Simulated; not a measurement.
# KCuCl3, LDA: a self-consistent calculation at fixed positions

Program: an electronic-structure code (development build), plane waves with its own PAW datasets. The cell is a known structure type with other elements put in, at an estimated volume. It was generated, and needn't be a real material.

## Input

Lengths are in Å, energies in eV and positions fractional. Keys for the starting density, mixing and convergence are left out.

```yaml
crystal:
  lattice:
    - [4.75741828, 0.0, 0.0]
    - [0.0, 4.75741828, 0.0]
    - [0.0, 0.0, 4.75741828]
  atoms:
    - { symbol: K, position: [0.0, 0.0, 0.0] }
    - { symbol: Cu, position: [0.5, 0.5, 0.5] }
    - { symbol: Cl, position: [0.5, 0.5, 0.0] }
    - { symbol: Cl, position: [0.0, 0.5, 0.5] }
    - { symbol: Cl, position: [0.5, 0.0, 0.5] }
kpoints:
  mp_grid: { grid: [4, 4, 4], shift: [0.0, 0.0, 0.0] }
magnetization:
  spin_polarized: false
scf:
  occupations: { method: fermi_dirac }
  lower_state_search: "off"
hamiltonian:
  pseudopotentials: { kind: paw }
  xc: lda
basis:
  ecutwfc: 420
```

## Result

- Free energy: -11189.7597 eV per cell, -2237.9519 eV per atom (its zero depends on the PAW datasets)
- Energy extrapolated to zero smearing: -11189.7262 eV per cell
- Valence electrons: 49
- k-points at the start of the run: 10
- Spin: not polarised

Electrons near each atom are the smooth valence density's integral over a sphere (radii in Å: K 1.40, Cu 1.40, Cl 1.28). The spheres may overlap, only waves up to 11 Å⁻¹ are summed, and the values aren't ionic charges.

| Atom | Electrons |
|---|---|
| K 1 | 7.75 |
| Cu 2 | 18.58 |
| Cl 3 | 6.21 |
| Cl 4 | 6.21 |
| Cl 5 | 6.21 |

Long-wave Fourier components of the smooth valence density, as its integral over the cell times exp(-iG·r), in electrons:

| h k l | d, Å | Re | Im |
|---|---|---|---|
| 0 0 1 | 4.757 | -15.3 | 0.00 |
| 0 1 0 | 4.757 | -15.3 | 0.00 |
| 1 0 0 | 4.757 | -15.3 | 0.00 |
| 0 1 1 | 3.364 | 16.6 | 0.00 |
| 0 1 -1 | 3.364 | 16.6 | 0.00 |
| 1 0 1 | 3.364 | 16.6 | 0.00 |
| 1 0 -1 | 3.364 | 16.6 | 0.00 |
| 1 1 0 | 3.364 | 16.6 | 0.00 |
| 1 -1 0 | 3.364 | 16.6 | 0.00 |
| 1 1 1 | 2.747 | -0.15 | 0.00 |
| 1 1 -1 | 2.747 | -0.15 | 0.00 |
| 1 -1 1 | 2.747 | -0.15 | 0.00 |
| 1 -1 -1 | 2.747 | -0.15 | 0.00 |
| 0 0 2 | 2.379 | 23.5 | 0.00 |

This state isn't known to be the ground state.
